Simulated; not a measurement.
# YbTe, PBEsol: a self-consistent calculation at fixed positions

Program: an electronic-structure code (development build), plane waves with its own PAW datasets. The cell matches entry 1010893 of the Crystallography Open Database, at 0.994 times its volume per atom.

## Input

Lengths are in Å, energies in eV and positions fractional. Keys for the starting density, mixing and convergence are left out.

```yaml
crystal:
  lattice:
    - [0.0, 3.16308624, 3.16308624]
    - [3.16308624, 0.0, 3.16308624]
    - [3.16308624, 3.16308624, 0.0]
  atoms:
    - { symbol: Yb, position: [0.0, 0.0, 0.0] }
    - { symbol: Te, position: [0.5, 0.5, 0.5] }
kpoints:
  mp_grid: { grid: [5, 5, 5], shift: [0.0, 0.0, 0.0] }
magnetization:
  spin_polarized: false
scf:
  occupations: { method: gaussian, width: 0.0454 }
  lower_state_search: "off"
hamiltonian:
  pseudopotentials: { kind: paw }
  xc: pbesol
basis:
  ecutwfc: 420
```

## Result

- Free energy: -20581.0673 eV per cell, -10290.5336 eV per atom (its zero depends on the PAW datasets)
- Energy extrapolated to zero smearing: -20581.0660 eV per cell
- Valence electrons: 40
- k-points at the start of the run: 10
- Spin: not polarised

Electrons near each atom are the smooth valence density's integral over a sphere (radii in Å: Yb 1.40, Te 1.40). The spheres may overlap, only waves up to 11 Å⁻¹ are summed, and the values aren't ionic charges.

| Atom | Electrons |
|---|---|
| Yb 1 | 22.01 |
| Te 2 | 14.25 |

Long-wave Fourier components of the smooth valence density, as its integral over the cell times exp(-iG·r), in electrons:

| h k l | d, Å | Re | Im |
|---|---|---|---|
| 0 0 1 | 3.652 | 7.21 | 0.00 |
| 0 1 0 | 3.652 | 7.21 | 0.00 |
| 1 0 0 | 3.652 | 7.21 | 0.00 |
| 1 1 1 | 3.652 | 7.21 | 0.00 |
| 0 1 1 | 3.163 | 26.8 | 0.00 |
| 1 0 1 | 3.163 | 26.8 | 0.00 |
| 1 1 0 | 3.163 | 26.8 | 0.00 |
| 0 1 -1 | 2.237 | 20.2 | 0.00 |
| 1 0 -1 | 2.237 | 20.2 | 0.00 |
| 1 1 2 | 2.237 | 20.2 | 0.00 |
| 1 2 1 | 2.237 | 20.2 | 0.00 |
| 1 -1 0 | 2.237 | 20.2 | 0.00 |
| 2 1 1 | 2.237 | 20.2 | 0.00 |
| 0 1 2 | 1.907 | 5.83 | 0.00 |

This state isn't known to be the ground state.
